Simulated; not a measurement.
# Si2Os2Nb, PBE: a self-consistent calculation at fixed positions

Program: an electronic-structure code (development build), plane waves with its own PAW datasets. The cell is a known structure type with other elements put in, then strained and with its atoms displaced. It was generated, and needn't be a real material.

## Input

Lengths are in Å, energies in eV and positions fractional. Keys for the starting density, mixing and convergence are left out.

```yaml
crystal:
  lattice:
    - [-0.014268, 3.992421, 0.004619]
    - [3.933943, -0.014268, -0.065375]
    - [2.036731, 1.983643, -4.685993]
  atoms:
    - { symbol: Si, position: [0.394763, 0.392156, 0.237266] }
    - { symbol: Si, position: [0.615069, 0.577217, 0.787285] }
    - { symbol: Os, position: [0.754536, 0.316596, 0.514448] }
    - { symbol: Os, position: [0.272032, 0.806601, 0.473853] }
    - { symbol: Nb, position: [0.019313, 0.107955, 0.943886] }
kpoints:
  mp_grid: { grid: [5, 5, 4], shift: [0.0, 0.5, 0.5] }
magnetization:
  spin_polarized: false
scf:
  occupations: { method: fermi_dirac }
  lower_state_search: "off"
hamiltonian:
  pseudopotentials: { kind: paw }
  xc: pbe
basis:
  ecutwfc: 420
```

## Result

- Free energy: -28591.6617 eV per cell, -5718.3323 eV per atom (its zero depends on the PAW datasets)
- Energy extrapolated to zero smearing: -28591.6032 eV per cell
- Valence electrons: 53
- k-points at the start of the run: 50
- Spin: not polarised

Electrons near each atom are the smooth valence density's integral over a sphere (radii in Å: Si 1.40, Os 1.40, Nb 1.40). The spheres may overlap, only waves up to 11 Å⁻¹ are summed, and the values aren't ionic charges.

| Atom | Electrons |
|---|---|
| Si 1 | 4.79 |
| Si 2 | 4.87 |
| Os 3 | 15.48 |
| Os 4 | 15.40 |
| Nb 5 | 11.24 |

Long-wave Fourier components of the smooth valence density, as its integral over the cell times exp(-iG·r), in electrons:

| h k l | d, Å | Re | Im |
|---|---|---|---|
| 0 0 1 | 4.654 | -15.1 | 2.38 |
| 1 0 0 | 3.672 | 4.19 | -0.80 |
| 1 0 1 | 3.666 | 3.72 | 2.25 |
| 0 1 1 | 3.666 | 8.67 | -3.92 |
| 0 1 0 | 3.580 | 2.80 | -5.11 |
| 1 -1 0 | 2.812 | -9.08 | -2.08 |
| 1 1 1 | 2.792 | -7.84 | 4.45 |
| 0 1 2 | 2.476 | 2.06 | 1.45 |
| 1 0 -1 | 2.452 | 7.78 | -2.69 |
| 1 0 2 | 2.447 | 7.73 | 2.75 |
| 1 -1 -1 | 2.434 | 18.3 | 4.76 |
| 1 1 2 | 2.417 | 17.5 | -5.81 |
| 0 1 -1 | 2.397 | 1.65 | -3.62 |
| 1 -1 1 | 2.380 | 16.1 | 8.42 |

This state isn't known to be the ground state.
